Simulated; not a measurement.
# Mo2O6Ba2, r2SCAN: a self-consistent calculation at fixed positions

Program: an electronic-structure code (development build), plane waves with its own PAW datasets. The cell is a known structure type with other elements put in, at an estimated volume. It was generated, and needn't be a real material.

## Input

Lengths are in Å, energies in eV and positions fractional. Keys for the starting density, mixing and convergence are left out.

```yaml
crystal:
  lattice:
    - [3.98868086, 0.0, 0.0]
    - [0.0, 3.98868086, 0.0]
    - [0.0, 0.0, 7.97736172]
  atoms:
    - { symbol: Mo, position: [0.0, 0.0, 0.0], spin: 2.0 }
    - { symbol: Mo, position: [0.0, 0.0, 0.5], spin: -2.0 }
    - { symbol: O, position: [0.5, 0.0, 0.0] }
    - { symbol: O, position: [0.5, 0.0, 0.5] }
    - { symbol: O, position: [0.0, 0.5, 0.0] }
    - { symbol: O, position: [0.0, 0.5, 0.5] }
    - { symbol: O, position: [0.0, 0.0, 0.25] }
    - { symbol: O, position: [0.0, 0.0, 0.75] }
    - { symbol: Ba, position: [0.5, 0.5, 0.25] }
    - { symbol: Ba, position: [0.5, 0.5, 0.75] }
kpoints:
  mp_grid: { grid: [5, 5, 3], shift: [0.5, 0.5, 0.5] }
magnetization:
  spin_polarized: true
scf:
  occupations: { method: fermi_dirac, width: 0.0337 }
hamiltonian:
  pseudopotentials: { kind: paw }
  xc: r2scan
basis:
  ecutwfc: 500
```

## Result

- Free energy: -25286.1420 eV per cell, -2528.6142 eV per atom (its zero depends on the PAW datasets)
- Energy extrapolated to zero smearing: -25286.1349 eV per cell
- Valence electrons: 84
- k-points at the start of the run: 12
- Spin: collinear
- Total spin moment of the cell: about 0.0 μB

Electrons near each atom are the smooth valence density's integral over a sphere (radii in Å: Mo 1.40, O 0.95, Ba 1.40). The spheres may overlap, only waves up to 11 Å⁻¹ are summed, and the values aren't ionic charges. The spin moments are the program's own, from other spheres that don't overlap.

| Atom | Electrons | Spin moment, μB |
|---|---|---|
| Mo 1 | 13.35 | 0.70 |
| Mo 2 | 13.35 | -0.70 |
| O 3 | 5.81 | 0.02 |
| O 4 | 5.81 | -0.02 |
| O 5 | 5.81 | 0.02 |
| O 6 | 5.81 | -0.02 |
| O 7 | 5.80 | 0.00 |
| O 8 | 5.80 | 0.00 |
| Ba 9 | 7.45 | 0.00 |
| Ba 10 | 7.45 | 0.00 |

Long-wave Fourier components of the smooth valence density, as its integral over the cell times exp(-iG·r), in electrons:

| h k l | d, Å | Re | Im |
|---|---|---|---|
| 0 0 2 | 3.989 | 19.0 | 0.00 |
| 0 1 0 | 3.989 | 19.0 | 0.00 |
| 1 0 0 | 3.989 | 19.0 | 0.00 |
| 0 1 2 | 2.820 | 11.6 | 0.00 |
| 0 1 -2 | 2.820 | 11.6 | 0.00 |
| 1 0 2 | 2.820 | 11.6 | 0.00 |
| 1 0 -2 | 2.820 | 11.6 | 0.00 |
| 1 1 0 | 2.820 | 11.6 | 0.00 |
| 1 -1 0 | 2.820 | 11.6 | 0.00 |
| 1 1 2 | 2.303 | -14.3 | 0.00 |
| 1 1 -2 | 2.303 | -14.3 | 0.00 |
| 1 -1 2 | 2.303 | -14.3 | 0.00 |
| 1 -1 -2 | 2.303 | -14.3 | 0.00 |
| 0 0 4 | 1.994 | 28.6 | 0.00 |

This state isn't known to be the ground state.
